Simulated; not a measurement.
# S2Ag2O2La2, PBE: a self-consistent calculation at fixed positions

Program: an electronic-structure code (development build), plane waves with its own PAW datasets. The cell is a crystal's, with a point defect. It was generated, and needn't be a real material.

## Input

Lengths are in Å, energies in eV and positions fractional. Keys for the starting density, mixing and convergence are left out.

```yaml
crystal:
  lattice:
    - [4.071561, 0.056111, 0.004618]
    - [0.056111, 4.120865, 0.042028]
    - [0.010308, 0.093799, 9.101204]
  atoms:
    - { symbol: S, position: [0.763804, 0.227502, 0.494569] }
    - { symbol: Ag, position: [0.32275, 0.702455, 0.489939] }
    - { symbol: O, position: [0.715656, 0.202944, 0.988558] }
    - { symbol: O, position: [0.317444, 0.769359, 0.02247] }
    - { symbol: S, position: [0.234725, 0.295612, 0.687645] }
    - { symbol: Ag, position: [0.749519, 0.719752, 0.327393] }
    - { symbol: La, position: [0.293721, 0.338753, 0.156128] }
    - { symbol: La, position: [0.760969, 0.749794, 0.884677] }
kpoints:
  mp_grid: { grid: [5, 5, 2], shift: [0.0, 0.0, 0.0] }
magnetization:
  spin_polarized: false
scf:
  occupations: { method: fermi_dirac, width: 0.0379 }
hamiltonian:
  pseudopotentials: { kind: paw }
  xc: pbe
basis:
  ecutwfc: 420
```

## Result

- Free energy: -30625.1106 eV per cell, -3828.1388 eV per atom (its zero depends on the PAW datasets)
- Energy extrapolated to zero smearing: -30625.1001 eV per cell
- Valence electrons: 84
- k-points at the start of the run: 26
- Spin: not polarised

Electrons near each atom are the smooth valence density's integral over a sphere (radii in Å: S 1.32, Ag 1.40, O 0.95, La 1.40). The spheres may overlap, only waves up to 11 Å⁻¹ are summed, and the values aren't ionic charges.

| Atom | Electrons |
|---|---|
| S 1 | 5.18 |
| Ag 2 | 18.28 |
| O 3 | 5.72 |
| O 4 | 5.75 |
| S 5 | 5.25 |
| Ag 6 | 18.39 |
| La 7 | 8.37 |
| La 8 | 8.42 |

Long-wave Fourier components of the smooth valence density, as the integral over the cell of the density times exp(-iG·r), in electrons:

| h k l | d, Å | Re | Im |
|---|---|---|---|
| 0 0 1 | 9.100 | -9.83 | -14.2 |
| 0 0 2 | 4.550 | 16.6 | 12.1 |
| 0 1 0 | 4.119 | -8.96 | 22.7 |
| 1 0 0 | 4.070 | -10.5 | 1.98 |
| 0 1 1 | 3.782 | 15.9 | -9.79 |
| 0 1 -1 | 3.724 | -4.18 | -18.0 |
| 1 0 1 | 3.718 | 8.50 | 8.13 |
| 1 0 -1 | 3.713 | -4.06 | 3.12 |
| 0 1 2 | 3.085 | -17.9 | 6.39 |
| 1 0 2 | 3.036 | -28.6 | -10.7 |
| 0 0 3 | 3.033 | 2.36 | -0.69 |
| 1 0 -2 | 3.031 | 12.8 | -12.3 |
| 0 1 -2 | 3.023 | 20.1 | 6.02 |
| 1 1 0 | 2.936 | 1.36 | -0.75 |

This state isn't known to be the ground state.
